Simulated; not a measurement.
# Y6ReSb2, PBE: a self-consistent calculation at fixed positions

Program: an electronic-structure code (development build), plane waves with its own PAW datasets. The cell is a known structure type with other elements put in, then strained and with its atoms displaced. It was generated, and needn't be a real material.

## Input

Lengths are in Å, energies in eV and positions fractional. Keys for the starting density, mixing and convergence are left out.

```yaml
crystal:
  lattice:
    - [8.060667, -0.070914, 0.101006]
    - [-4.091747, 7.33618, 0.047116]
    - [0.051914, 0.057935, 4.178704]
  atoms:
    - { symbol: "Y", position: [0.265332, 0.017829, 0.965594] }
    - { symbol: "Y", position: [0.764487, 0.765495, 0.042469] }
    - { symbol: "Y", position: [0.015892, 0.202843, 0.935102] }
    - { symbol: "Y", position: [0.552413, 0.978461, 0.488715] }
    - { symbol: "Y", position: [0.397692, 0.360074, 0.455168] }
    - { symbol: "Y", position: [0.995154, 0.589916, 0.482595] }
    - { symbol: Re, position: [0.999669, 0.012226, 0.442672] }
    - { symbol: Sb, position: [0.349672, 0.688571, 0.055288] }
    - { symbol: Sb, position: [0.709111, 0.357269, 0.934352] }
kpoints:
  mp_grid: { grid: [3, 3, 4], shift: [0.0, 0.0, 0.0] }
magnetization:
  spin_polarized: false
scf:
  occupations: { method: fermi_dirac }
  lower_state_search: "off"
hamiltonian:
  pseudopotentials: { kind: paw }
  xc: pbe
basis:
  ecutwfc: 420
```

## Result

- Free energy: -46932.0246 eV per cell, -5214.6694 eV per atom (its zero depends on the PAW datasets)
- Energy extrapolated to zero smearing: -46931.8840 eV per cell
- Valence electrons: 111
- k-points at the start of the run: 19
- Spin: not polarised

Electrons near each atom are the smooth valence density's integral over a sphere (radii in Å: Y 1.40, Re 1.40, Sb 1.40). The spheres may overlap, only waves up to 11 Å⁻¹ are summed, and the values aren't ionic charges.

| Atom | Electrons |
|---|---|
| Y 1 | 9.06 |
| Y 2 | 9.02 |
| Y 3 | 9.23 |
| Y 4 | 8.89 |
| Y 5 | 8.87 |
| Y 6 | 8.86 |
| Re 7 | 13.80 |
| Sb 8 | 13.29 |
| Sb 9 | 13.28 |

Long-wave Fourier components of the smooth valence density, as its integral over the cell times exp(-iG·r), in electrons:

| h k l | d, Å | Re | Im |
|---|---|---|---|
| 0 1 0 | 7.298 | 8.51 | -0.73 |
| 1 -1 0 | 7.108 | 4.46 | -2.24 |
| 1 0 0 | 7.002 | 4.48 | -1.10 |
| 1 -2 0 | 4.198 | 23.1 | 11.5 |
| 0 0 1 | 4.177 | 9.92 | -4.02 |
| 1 1 0 | 4.133 | 12.1 | -8.63 |
| 2 -1 0 | 4.029 | 21.6 | -2.10 |
| 0 1 1 | 3.669 | 2.21 | 0.96 |
| 0 2 0 | 3.649 | 2.34 | -0.25 |
| 1 0 1 | 3.644 | -11.5 | 2.85 |
| 1 -1 1 | 3.615 | -1.42 | -4.17 |
| 1 -1 -1 | 3.587 | -11.4 | 6.75 |
| 0 1 -1 | 3.583 | -16.7 | 4.13 |
| 2 -2 0 | 3.554 | 9.35 | 4.42 |

This state isn't known to be the ground state.
